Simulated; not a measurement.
# P2Sr2Mo2, HSE06: a self-consistent calculation at fixed positions

Program: an electronic-structure code (development build), plane waves with its own PAW datasets. The cell is a known structure type with other elements put in, at an estimated volume. It was generated, and needn't be a real material.

## Input

Lengths are in Å, energies in eV and positions fractional. Keys for the starting density, mixing and convergence are left out.

```yaml
crystal:
  lattice:
    - [4.347391, 0.0, 0.0]
    - [-2.173695, 3.764955, 0.0]
    - [0.0, 0.0, 8.114998]
  atoms:
    - { symbol: P, position: [0.3333, 0.6667, 0.25], spin: 0.0 }
    - { symbol: P, position: [0.6666, 0.3333, 0.75], spin: 0.0 }
    - { symbol: Sr, position: [0.0, 0.0, 0.0], spin: 0.0 }
    - { symbol: Sr, position: [0.0, 0.0, 0.5], spin: 0.0 }
    - { symbol: Mo, position: [0.3333, 0.6667, 0.75], spin: 2.0 }
    - { symbol: Mo, position: [0.6666, 0.3333, 0.25], spin: -2.0 }
kpoints:
  mp_grid: { grid: [5, 5, 3], shift: [0, 0, 0] }
magnetization:
  spin_polarized: true
scf:
  occupations: { method: fermi_dirac }
hamiltonian:
  pseudopotentials: { kind: paw }
  xc: hse06
basis:
  ecutwfc: 420
```

## Result

- Free energy: -18521.4703 eV per cell, -3086.9117 eV per atom (its zero depends on the PAW datasets)
- Energy extrapolated to zero smearing: -18521.4325 eV per cell
- Valence electrons: 58
- k-points at the start of the run: 26
- Spin: collinear
- Total spin moment of the cell: about 0.0 μB

Electrons near each atom are the smooth valence density's integral over a sphere (radii in Å: P 1.39, Sr 1.40, Mo 1.40). The spheres may overlap, only waves up to 11 Å⁻¹ are summed, and the values aren't ionic charges. The spin moments are the program's own, from other spheres that don't overlap.

| Atom | Electrons | Spin moment, μB |
|---|---|---|
| P 1 | 4.75 | 0.07 |
| P 2 | 4.75 | -0.07 |
| Sr 3 | 8.14 | 0.00 |
| Sr 4 | 8.14 | 0.00 |
| Mo 5 | 12.63 | 2.38 |
| Mo 6 | 12.63 | -2.38 |

Long-wave Fourier components of the smooth valence density, as its integral over the cell times exp(-iG·r), in electrons:

| h k l | d, Å | Re | Im |
|---|---|---|---|
| 0 0 2 | 4.058 | -13.4 | 0.00 |
| 0 1 0 | 3.765 | -0.38 | 0.00 |
| 1 0 0 | 3.765 | -0.38 | 0.00 |
| 1 -1 0 | 3.765 | -0.38 | 0.00 |
| 0 1 1 | 3.415 | -11.0 | 0.00 |
| 0 1 -1 | 3.415 | 11.0 | 0.00 |
| 1 0 1 | 3.415 | 11.0 | 0.00 |
| 1 0 -1 | 3.415 | -11.0 | 0.00 |
| 1 -1 1 | 3.415 | -11.0 | 0.00 |
| 1 -1 -1 | 3.415 | 11.0 | 0.00 |
| 0 1 2 | 2.760 | 16.8 | 0.00 |
| 0 1 -2 | 2.760 | 16.8 | 0.00 |
| 1 0 2 | 2.760 | 16.8 | 0.00 |
| 1 0 -2 | 2.760 | 16.8 | 0.00 |

This state isn't known to be the ground state.
